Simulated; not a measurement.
# Pd2Hg2, LDA: a self-consistent calculation at fixed positions

Program: an electronic-structure code (development build), plane waves with its own PAW datasets. The cell is a known structure type with other elements put in, at an estimated volume. It was generated, and needn't be a real material.

## Input

Lengths are in Å, energies in eV and positions fractional. Keys for the starting density, mixing and convergence are left out.

```yaml
crystal:
  lattice:
    - [4.04036259, 0.0, 0.0]
    - [-2.02018179, 3.49905892, 0.0]
    - [0.0, 0.0, 5.1868755]
  atoms:
    - { symbol: Pd, position: [0.3333, 0.6667, 0.25] }
    - { symbol: Pd, position: [0.6666, 0.3333, 0.75] }
    - { symbol: Hg, position: [0.0, 0.0, 0.0] }
    - { symbol: Hg, position: [0.0, 0.0, 0.5] }
kpoints:
  mp_grid: { grid: [5, 5, 4], shift: [0.0, 0.0, 0.5] }
magnetization:
  spin_polarized: false
scf:
  occupations: { method: fermi_dirac }
  lower_state_search: "off"
hamiltonian:
  pseudopotentials: { kind: paw }
  xc: lda
basis:
  ecutwfc: 420
```

## Result

- Free energy: -40733.4485 eV per cell, -10183.3621 eV per atom (its zero depends on the PAW datasets)
- Energy extrapolated to zero smearing: -40733.4262 eV per cell
- Valence electrons: 76
- k-points at the start of the run: 18
- Spin: not polarised

Electrons near each atom are the smooth valence density's integral over a sphere (radii in Å: Pd 1.40, Hg 1.40). The spheres may overlap, only waves up to 11 Å⁻¹ are summed, and the values aren't ionic charges.

| Atom | Electrons |
|---|---|
| Pd 1 | 17.35 |
| Pd 2 | 17.35 |
| Hg 3 | 18.96 |
| Hg 4 | 18.96 |

Long-wave Fourier components of the smooth valence density, as its integral over the cell times exp(-iG·r), in electrons:

| h k l | d, Å | Re | Im |
|---|---|---|---|
| 0 1 0 | 3.499 | 14.9 | 0.00 |
| 1 0 0 | 3.499 | 14.9 | 0.00 |
| 1 -1 0 | 3.499 | 14.9 | 0.00 |
| 0 1 1 | 2.901 | 19.6 | 0.00 |
| 0 1 -1 | 2.901 | -19.6 | 0.00 |
| 1 0 1 | 2.901 | -19.6 | -0.01 |
| 1 0 -1 | 2.901 | 19.6 | 0.01 |
| 1 -1 1 | 2.901 | 19.6 | 0.01 |
| 1 -1 -1 | 2.901 | -19.6 | -0.01 |
| 0 0 2 | 2.593 | 1.27 | 0.00 |
| 0 1 2 | 2.083 | 24.3 | 0.00 |
| 0 1 -2 | 2.083 | 24.3 | 0.00 |
| 1 0 2 | 2.083 | 24.3 | 0.00 |
| 1 0 -2 | 2.083 | 24.3 | 0.00 |

This state isn't known to be the ground state.
